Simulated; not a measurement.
# Mn2Sb2Se4Br2, PBE: a self-consistent calculation at fixed positions

Program: an electronic-structure code (development build), plane waves with its own PAW datasets. The cell is a known structure type with other elements put in, at an estimated volume. It was generated, and needn't be a real material.

## Input

Lengths are in Å, energies in eV and positions fractional. Keys for the starting density, mixing and convergence are left out.

```yaml
crystal:
  lattice:
    - [0.0, 3.956442, 0.0]
    - [6.508111, -1.978221, 0.0]
    - [0.171865, 0.0, -9.846198]
  atoms:
    - { symbol: Mn, position: [0.0, 0.0, 0.5] }
    - { symbol: Sb, position: [0.291, 0.582, 0.8094] }
    - { symbol: Sb, position: [0.709, 0.418, 0.1906] }
    - { symbol: Se, position: [0.924, 0.848, 0.757] }
    - { symbol: Se, position: [0.076, 0.152, 0.243] }
    - { symbol: Br, position: [0.366, 0.732, 0.4299] }
    - { symbol: Br, position: [0.634, 0.268, 0.5701] }
    - { symbol: Se, position: [0.36, 0.72, 0.04884] }
    - { symbol: Se, position: [0.64, 0.28, 0.95116] }
    - { symbol: Mn, position: [0.0, 0.0, 0.0] }
kpoints:
  mp_grid: { grid: [5, 3, 2], shift: [0.0, 0.5, 0.0] }
magnetization:
  spin_polarized: false
scf:
  occupations: { method: fermi_dirac }
  lower_state_search: "off"
hamiltonian:
  pseudopotentials: { kind: paw }
  xc: pbe
basis:
  ecutwfc: 420
```

## Result

- Free energy: -48209.3235 eV per cell, -4820.9324 eV per atom (its zero depends on the PAW datasets)
- Energy extrapolated to zero smearing: -48209.0708 eV per cell
- Valence electrons: 138
- k-points at the start of the run: 16
- Spin: not polarised

Electrons near each atom are the smooth valence density's integral over a sphere (radii in Å: Mn 1.40, Sb 1.40, Se 1.40, Br 1.40). The spheres may overlap, only waves up to 11 Å⁻¹ are summed, and the values aren't ionic charges.

| Atom | Electrons |
|---|---|
| Mn 1 | 13.97 |
| Sb 2 | 13.02 |
| Sb 3 | 13.02 |
| Se 4 | 15.01 |
| Se 5 | 15.01 |
| Br 6 | 6.01 |
| Br 7 | 6.01 |
| Se 8 | 15.01 |
| Se 9 | 15.01 |
| Mn 10 | 14.14 |

Long-wave Fourier components of the smooth valence density, as its integral over the cell times exp(-iG·r), in electrons:

| h k l | d, Å | Re | Im |
|---|---|---|---|
| 0 0 1 | 9.846 | 29.1 | 0.00 |
| 0 1 0 | 6.507 | 14.8 | 0.00 |
| 0 1 1 | 5.473 | -32.1 | 0.00 |
| 0 1 -1 | 5.386 | 10.2 | 0.00 |
| 0 0 2 | 4.923 | 9.92 | 0.00 |
| 0 1 2 | 3.959 | 17.3 | 0.00 |
| 0 1 -2 | 3.893 | 19.4 | 0.00 |
| 1 0 0 | 3.785 | 19.0 | 0.00 |
| 1 -1 0 | 3.785 | 19.0 | 0.00 |
| 1 0 1 | 3.539 | -11.9 | 0.00 |
| 1 -1 -1 | 3.539 | -11.9 | 0.00 |
| 1 0 -1 | 3.527 | -9.92 | 0.00 |
| 1 -1 1 | 3.527 | -9.92 | 0.00 |
| 0 0 3 | 3.282 | -7.67 | 0.00 |

This state isn't known to be the ground state.
